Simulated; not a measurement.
# F6FeSn, CAM-B3LYP: a self-consistent calculation at fixed positions

Program: an electronic-structure code (development build), plane waves with its own PAW datasets. The cell is strained, with displaced atoms. It was generated, and needn't be a real material.

## Input

Lengths are in Å, energies in eV and positions fractional. Keys for the starting density, mixing and convergence are left out.

```yaml
crystal:
  lattice:
    - [5.395326, -0.002142, -0.02259]
    - [-2.699518, 4.647961, 0.030766]
    - [-2.718375, 1.570033, 4.811416]
  atoms:
    - { symbol: F, position: [0.408546, 0.977913, 0.247916] }
    - { symbol: F, position: [0.01456, 0.19652, 0.252738] }
    - { symbol: F, position: [0.801558, 0.588357, 0.252518] }
    - { symbol: F, position: [0.575578, 0.00534, 0.742083] }
    - { symbol: F, position: [0.963145, 0.788859, 0.750902] }
    - { symbol: F, position: [0.199382, 0.413159, 0.75516] }
    - { symbol: Fe, position: [0.470114, 0.507154, 0.452295] }
    - { symbol: Sn, position: [0.990174, 0.982151, 0.97251] }
kpoints:
  mp_grid: { grid: [3, 3, 2], shift: [0, 0, 0] }
magnetization:
  spin_polarized: false
scf:
  occupations: { method: fermi_dirac }
hamiltonian:
  pseudopotentials: { kind: paw }
  xc: cam_b3lyp
basis:
  ecutwfc: 420
```

## Result

The hybrid ran on the mesh above. Its free energy and density were then corrected to a 4×4×4 mesh, by adding the change that a BLYP run showed between the two meshes.

- Free energy: -15392.8223 eV per cell, -1924.1028 eV per atom (its zero depends on the PAW datasets)
- Valence electrons: 72
- k-points at the start of the run: 10
- Spin: not polarised

Electrons near each atom are the smooth valence density's integral over a sphere (radii in Å: F 0.96, Fe 1.40, Sn 1.40). The spheres may overlap, only waves up to 11 Å⁻¹ are summed, and the values aren't ionic charges.

| Atom | Electrons |
|---|---|
| F 1 | 6.69 |
| F 2 | 6.65 |
| F 3 | 6.69 |
| F 4 | 6.69 |
| F 5 | 6.73 |
| F 6 | 6.69 |
| Fe 7 | 14.41 |
| Sn 8 | 12.43 |

Long-wave Fourier components of the smooth valence density, as its integral over the cell times exp(-iG·r), in electrons:

| h k l | d, Å | Re | Im |
|---|---|---|---|
| 0 0 1 | 4.793 | -2.61 | -2.20 |
| 1 -1 -1 | 4.454 | 3.40 | -1.61 |
| 1 0 0 | 4.433 | 2.85 | -1.51 |
| 0 1 0 | 4.411 | 2.45 | 2.55 |
| 1 0 -1 | 3.919 | 18.4 | -2.37 |
| 0 1 1 | 3.918 | 16.5 | 5.30 |
| 1 -1 0 | 3.895 | 18.6 | 2.63 |
| 1 -1 -2 | 2.864 | 19.9 | -7.90 |
| 1 0 1 | 2.843 | 20.2 | 6.12 |
| 0 1 -1 | 2.832 | 21.2 | -3.73 |
| 2 -1 -1 | 2.698 | 1.77 | -0.88 |
| 1 -2 -1 | 2.687 | 6.93 | -3.14 |
| 1 1 0 | 2.686 | 2.70 | 2.12 |
| 0 1 2 | 2.455 | -6.41 | -3.90 |

This state isn't known to be the ground state.
